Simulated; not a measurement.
# LaS2Rb, r2SCAN0: a self-consistent calculation at fixed positions

Program: an electronic-structure code (development build), plane waves with its own PAW datasets. The cell matches entry 4030785 of the Crystallography Open Database, at 1.026 times its volume per atom.

## Input

Lengths are in Å, energies in eV and positions fractional. Keys for the starting density, mixing and convergence are left out.

```yaml
crystal:
  lattice:
    - [4.332721, 0.0, 0.0]
    - [-2.16636, 3.752251, 0.0]
    - [-2.16636, 1.25075, 7.708662]
  atoms:
    - { symbol: La, position: [0.5, 0.5, 0.5] }
    - { symbol: S, position: [0.2337, 0.7663, 0.7011] }
    - { symbol: S, position: [0.7663, 0.2337, 0.2989] }
    - { symbol: Rb, position: [0.0, 0.0, 0.0] }
kpoints:
  mp_grid: { grid: [3, 3, 2], shift: [0, 0, 0] }
magnetization:
  spin_polarized: false
scf:
  occupations: { method: gaussian, width: 0.0157 }
hamiltonian:
  pseudopotentials: { kind: paw }
  xc: r2scan0
basis:
  ecutwfc: 500
```

## Result

The hybrid ran on the mesh above. Its free energy and density were then corrected to a 5×5×3 mesh, by adding the change that an r2SCAN run showed between the two meshes.

- Free energy: -11362.4552 eV per cell, -2840.6138 eV per atom (its zero depends on the PAW datasets)
- Valence electrons: 32
- k-points at the start of the run: 8
- Spin: not polarised

Electrons near each atom are the smooth valence density's integral over a sphere (radii in Å: La 1.40, S 1.32, Rb 1.40). The spheres may overlap, only waves up to 11 Å⁻¹ are summed, and the values aren't ionic charges.

| Atom | Electrons |
|---|---|
| La 1 | 8.04 |
| S 2 | 5.37 |
| S 3 | 5.37 |
| Rb 4 | 7.47 |

Long-wave Fourier components of the smooth valence density, as its integral over the cell times exp(-iG·r), in electrons:

| h k l | d, Å | Re | Im |
|---|---|---|---|
| 0 0 1 | 7.709 | -4.63 | 0.00 |
| 0 0 2 | 3.854 | 4.74 | 0.00 |
| 1 0 0 | 3.704 | 0.73 | 0.00 |
| 1 -1 -1 | 3.704 | 0.73 | 0.00 |
| 0 1 0 | 3.704 | 0.73 | 0.00 |
| 1 0 -1 | 3.569 | 3.27 | 0.00 |
| 1 -1 0 | 3.569 | 3.27 | 0.00 |
| 0 1 1 | 3.569 | 3.27 | 0.00 |
| 0 1 -1 | 3.147 | 14.1 | 0.00 |
| 1 -1 -2 | 3.147 | 14.1 | 0.00 |
| 1 0 1 | 3.147 | 14.1 | 0.00 |
| 0 1 2 | 2.914 | 2.76 | 0.00 |
| 1 0 -2 | 2.914 | 2.76 | 0.00 |
| 1 -1 1 | 2.914 | 2.76 | 0.00 |

This state isn't known to be the ground state.
